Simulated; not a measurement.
# Cu4Te6Hf2, r2SCAN: a self-consistent calculation at fixed positions

Program: an electronic-structure code (development build), plane waves with its own PAW datasets. The cell is strained, with displaced atoms. It was generated, and needn't be a real material.

## Input

Lengths are in Å, energies in eV and positions fractional. Keys for the starting density, mixing and convergence are left out.

```yaml
crystal:
  lattice:
    - [-0.037044, 3.973592, -0.019667]
    - [9.812828, -2.079031, -0.066845]
    - [0.927095, 0.026516, -6.892474]
  atoms:
    - { symbol: Cu, position: [0.977595, 0.912476, 0.158355] }
    - { symbol: Cu, position: [0.06184, 0.106986, 0.833982] }
    - { symbol: Te, position: [0.405373, 0.828534, 0.382433] }
    - { symbol: Te, position: [0.597014, 0.155644, 0.622806] }
    - { symbol: Te, position: [0.291827, 0.496803, 0.77613] }
    - { symbol: Te, position: [0.71395, 0.488437, 0.218815] }
    - { symbol: Cu, position: [0.303404, 0.569347, 0.426862] }
    - { symbol: Cu, position: [0.731271, 0.425034, 0.55315] }
    - { symbol: Te, position: [0.859775, 0.822359, 0.816519] }
    - { symbol: Te, position: [0.073218, 0.155648, 0.18801] }
    - { symbol: Hf, position: [0.362615, 0.711012, 0.069709] }
    - { symbol: Hf, position: [0.64727, 0.300011, 0.955063] }
kpoints:
  mp_grid: { grid: [5, 2, 3], shift: [0.0, 0.5, 0.5] }
magnetization:
  spin_polarized: false
scf:
  occupations: { method: fermi_dirac }
  lower_state_search: "off"
hamiltonian:
  pseudopotentials: { kind: paw }
  xc: r2scan
basis:
  ecutwfc: 500
```

## Result

- Free energy: -99964.8831 eV per cell, -8330.4069 eV per atom (its zero depends on the PAW datasets)
- Energy extrapolated to zero smearing: -99964.8671 eV per cell
- Valence electrons: 224
- k-points at the start of the run: 15
- Spin: not polarised

Electrons near each atom are the smooth valence density's integral over a sphere (radii in Å: Cu 1.40, Te 1.40, Hf 1.40). The spheres may overlap, only waves up to 11 Å⁻¹ are summed, and the values aren't ionic charges.

| Atom | Electrons |
|---|---|
| Cu 1 | 18.79 |
| Cu 2 | 18.78 |
| Te 3 | 14.37 |
| Te 4 | 14.29 |
| Te 5 | 14.37 |
| Te 6 | 14.43 |
| Cu 7 | 18.95 |
| Cu 8 | 18.89 |
| Te 9 | 14.29 |
| Te 10 | 14.34 |
| Hf 11 | 24.10 |
| Hf 12 | 23.97 |

Long-wave Fourier components of the smooth valence density, as the integral over the cell of the density times exp(-iG·r), in electrons:

| h k l | d, Å | Re | Im |
|---|---|---|---|
| 0 1 0 | 9.695 | -16.1 | -1.55 |
| 0 0 1 | 6.885 | 25.5 | -4.78 |
| 0 1 1 | 6.030 | 54.9 | 0.18 |
| 0 1 -1 | 5.273 | -9.21 | -1.60 |
| 0 2 0 | 4.848 | -3.64 | 1.27 |
| 0 2 1 | 4.257 | -32.4 | -0.46 |
| 1 -1 0 | 3.907 | 5.08 | 2.80 |
| 1 0 0 | 3.877 | -8.32 | 1.67 |
| 0 2 -1 | 3.724 | -41.6 | 4.41 |
| 0 0 2 | 3.442 | 2.57 | -2.58 |
| 1 0 1 | 3.435 | 3.00 | 0.34 |
| 1 -1 -1 | 3.425 | 17.3 | -5.53 |
| 1 -2 0 | 3.415 | 68.9 | -0.51 |
| 0 1 2 | 3.399 | -26.7 | -6.88 |

This state isn't known to be the ground state.
